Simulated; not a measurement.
# Sb2I6, PBE: a self-consistent calculation at fixed positions

Program: an electronic-structure code (development build), plane waves with its own PAW datasets. The cell is a crystal's, with a point defect. It was generated, and needn't be a real material.

## Input

Lengths are in Å, energies in eV and positions fractional. Keys for the starting density, mixing and convergence are left out.

```yaml
crystal:
  lattice:
    - [3.973618, 6.562032, 0.02182]
    - [-3.759185, 6.438229, -0.143273]
    - [0.082286, -4.398729, 6.90216]
  atoms:
    - { symbol: Sb, position: [0.228185, 0.211262, 0.601688] }
    - { symbol: I, position: [0.844985, 0.806429, 0.462273] }
    - { symbol: I, position: [0.426451, 0.047028, 0.241207] }
    - { symbol: I, position: [0.742831, 0.44386, 0.307404] }
    - { symbol: Sb, position: [0.123999, 0.708843, 0.233307] }
    - { symbol: I, position: [0.581381, 0.910594, 0.786068] }
    - { symbol: I, position: [0.245534, 0.62199, 0.71379] }
    - { symbol: I, position: [0.94685, 0.234284, 0.788404] }
kpoints:
  mp_grid: { grid: [3, 3, 3], shift: [0.5, 0.5, 0.5] }
magnetization:
  spin_polarized: false
scf:
  occupations: { method: fermi_dirac }
  lower_state_search: "off"
hamiltonian:
  pseudopotentials: { kind: paw }
  xc: pbe
basis:
  ecutwfc: 420
```

## Result

- Free energy: -58043.7691 eV per cell, -7255.4711 eV per atom (its zero depends on the PAW datasets)
- Energy extrapolated to zero smearing: -58043.6606 eV per cell
- Valence electrons: 132
- k-points at the start of the run: 14
- Spin: not polarised

Electrons near each atom are the smooth valence density's integral over a sphere (radii in Å: Sb 1.40, I 1.40). The spheres may overlap, only waves up to 11 Å⁻¹ are summed, and the values aren't ionic charges.

| Atom | Electrons |
|---|---|
| Sb 1 | 12.83 |
| I 2 | 14.99 |
| I 3 | 15.02 |
| I 4 | 15.05 |
| Sb 5 | 12.79 |
| I 6 | 15.04 |
| I 7 | 15.09 |
| I 8 | 15.02 |

Long-wave Fourier components of the smooth valence density, as its integral over the cell times exp(-iG·r), in electrons:

| h k l | d, Å | Re | Im |
|---|---|---|---|
| 0 0 1 | 6.856 | -24.6 | 6.10 |
| 1 0 0 | 6.457 | 6.74 | -4.16 |
| 1 1 -1 | 6.231 | 6.83 | -6.85 |
| 0 1 0 | 6.153 | 8.53 | 7.66 |
| 0 1 -1 | 5.644 | -6.72 | -10.3 |
| 1 0 -1 | 5.564 | -19.0 | -6.96 |
| 1 1 0 | 5.444 | -20.6 | -1.09 |
| 1 0 1 | 4.144 | 2.26 | 2.84 |
| 1 1 -2 | 4.072 | -17.2 | 8.57 |
| 0 1 1 | 3.953 | 11.6 | 1.09 |
| 1 -1 0 | 3.862 | -16.8 | 1.72 |
| 2 1 -1 | 3.832 | -14.8 | -6.92 |
| 1 2 -1 | 3.725 | -4.86 | -6.37 |
| 0 1 -2 | 3.560 | 5.19 | 0.82 |

This state isn't known to be the ground state.
